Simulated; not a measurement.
# Cs2AgAuCl6, PBE: a self-consistent calculation at fixed positions

Program: an electronic-structure code (development build), plane waves with its own PAW datasets. The cell matches entry 1010145 of the Crystallography Open Database, at 0.977 times its volume per atom.

## Input

Lengths are in Å, energies in eV and positions fractional. Keys for the starting density, mixing and convergence are left out.

```yaml
crystal:
  lattice:
    - [0.0, 5.183952, 5.183952]
    - [5.183952, 0.0, 5.183952]
    - [5.183952, 5.183952, 0.0]
  atoms:
    - { symbol: Cs, position: [0.25, 0.25, 0.25] }
    - { symbol: Cs, position: [0.75, 0.75, 0.75] }
    - { symbol: Ag, position: [0.5, 0.5, 0.5] }
    - { symbol: Au, position: [0.0, 0.0, 0.0] }
    - { symbol: Cl, position: [0.76, 0.24, 0.24] }
    - { symbol: Cl, position: [0.24, 0.76, 0.24] }
    - { symbol: Cl, position: [0.24, 0.76, 0.76] }
    - { symbol: Cl, position: [0.76, 0.24, 0.76] }
    - { symbol: Cl, position: [0.24, 0.24, 0.76] }
    - { symbol: Cl, position: [0.76, 0.76, 0.24] }
kpoints:
  mp_grid: { grid: [3, 3, 3], shift: [0.0, 0.0, 0.0] }
magnetization:
  spin_polarized: false
scf:
  occupations: { method: fermi_dirac }
  lower_state_search: "off"
hamiltonian:
  pseudopotentials: { kind: paw }
  xc: pbe
basis:
  ecutwfc: 420
```

## Result

- Free energy: -38568.7743 eV per cell, -3856.8774 eV per atom (its zero depends on the PAW datasets)
- Energy extrapolated to zero smearing: -38568.7066 eV per cell
- Valence electrons: 98
- k-points at the start of the run: 4
- Spin: not polarised

Electrons near each atom are the smooth valence density's integral over a sphere (radii in Å: Cs 1.40, Ag 1.40, Au 1.40, Cl 1.28). The spheres may overlap, only waves up to 11 Å⁻¹ are summed, and the values aren't ionic charges.

| Atom | Electrons |
|---|---|
| Cs 1 | 6.69 |
| Cs 2 | 6.69 |
| Ag 3 | 17.83 |
| Au 4 | 17.77 |
| Cl 5 | 6.20 |
| Cl 6 | 6.20 |
| Cl 7 | 6.20 |
| Cl 8 | 6.20 |
| Cl 9 | 6.20 |
| Cl 10 | 6.20 |

Long-wave Fourier components of the smooth valence density, as the integral over the cell of the density times exp(-iG·r), in electrons:

| h k l | d, Å | Re | Im |
|---|---|---|---|
| 0 0 1 | 5.986 | 1.87 | 0.00 |
| 0 1 0 | 5.986 | 1.87 | 0.00 |
| 1 0 0 | 5.986 | 1.87 | 0.00 |
| 1 1 1 | 5.986 | 1.87 | 0.00 |
| 0 1 1 | 5.184 | 31.3 | 0.00 |
| 1 0 1 | 5.184 | 31.3 | 0.00 |
| 1 1 0 | 5.184 | 31.3 | 0.00 |
| 0 1 -1 | 3.666 | 27.2 | 0.00 |
| 1 0 -1 | 3.666 | 27.2 | 0.00 |
| 1 1 2 | 3.666 | 27.2 | 0.00 |
| 1 2 1 | 3.666 | 27.2 | 0.00 |
| 1 -1 0 | 3.666 | 27.2 | 0.00 |
| 2 1 1 | 3.666 | 27.2 | 0.00 |
| 0 1 2 | 3.126 | -1.41 | 0.00 |

This state isn't known to be the ground state.
